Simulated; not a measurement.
# V2N2, a composed functional: a self-consistent calculation at fixed positions

Program: an electronic-structure code (development build), plane waves with its own PAW datasets. The cell is a known structure type with other elements put in, at an estimated volume. It was generated, and needn't be a real material.

## Input

Lengths are in Å, energies in eV and positions fractional. Keys for the starting density, mixing and convergence are left out.

```yaml
crystal:
  lattice:
    - [1.515702, 2.625273, 0.0]
    - [-1.515702, 2.625273, 0.0]
    - [0.0, 0.0, 4.924603]
  atoms:
    - { symbol: V, position: [0.3333, 0.3334, 0.0], spin: 2.0 }
    - { symbol: V, position: [0.6666, 0.6667, 0.5], spin: 2.0 }
    - { symbol: "N", position: [0.3333, 0.3334, 0.375] }
    - { symbol: "N", position: [0.6666, 0.6667, 0.875] }
kpoints:
  mp_grid: { grid: [7, 7, 4], shift: [0, 0, 0] }
magnetization:
  spin_polarized: true
scf:
  occupations: { method: fermi_dirac }
hamiltonian:
  pseudopotentials: { kind: paw }
  xc:
    exchange: pbe
    correlation: pbe
    exx: { coeff: 0.463, omega: 0.273 }
basis:
  ecutwfc: 420
```

## Result

- Free energy: -6592.0339 eV per cell, -1648.0085 eV per atom (its zero depends on the PAW datasets)
- Energy extrapolated to zero smearing: -6592.0337 eV per cell
- Valence electrons: 36
- k-points at the start of the run: 48
- Spin: collinear
- Total spin moment of the cell: about 4.0 μB

Electrons near each atom are the smooth valence density's integral over a sphere (radii in Å: V 1.40, N 1.02). The spheres may overlap, only waves up to 11 Å⁻¹ are summed, and the values aren't ionic charges. The spin moments are the program's own, from other spheres that don't overlap.

| Atom | Electrons | Spin moment, μB |
|---|---|---|
| V 1 | 13.72 | 1.48 |
| V 2 | 13.72 | 1.48 |
| N 3 | 5.40 | -0.06 |
| N 4 | 5.40 | -0.06 |

Long-wave Fourier components of the smooth valence density, as its integral over the cell times exp(-iG·r), in electrons:

| h k l | d, Å | Re | Im |
|---|---|---|---|
| 1 1 0 | 2.625 | -10.8 | 0.00 |
| 1 0 0 | 2.625 | -10.8 | 0.00 |
| 0 1 0 | 2.625 | -10.8 | 0.00 |
| 0 0 2 | 2.462 | 14.2 | 6.01 |
| 1 1 1 | 2.317 | 3.36 | 8.35 |
| 1 1 -1 | 2.317 | -3.36 | 8.35 |
| 0 1 1 | 2.317 | -3.36 | -8.35 |
| 0 1 -1 | 2.317 | 3.36 | -8.35 |
| 1 0 1 | 2.317 | -3.36 | -8.35 |
| 1 0 -1 | 2.317 | 3.36 | -8.35 |
| 1 1 2 | 1.796 | -5.10 | -1.60 |
| 1 1 -2 | 1.796 | -5.10 | 1.60 |
| 0 1 2 | 1.796 | -5.10 | -1.60 |
| 0 1 -2 | 1.796 | -5.10 | 1.61 |

This state isn't known to be the ground state.
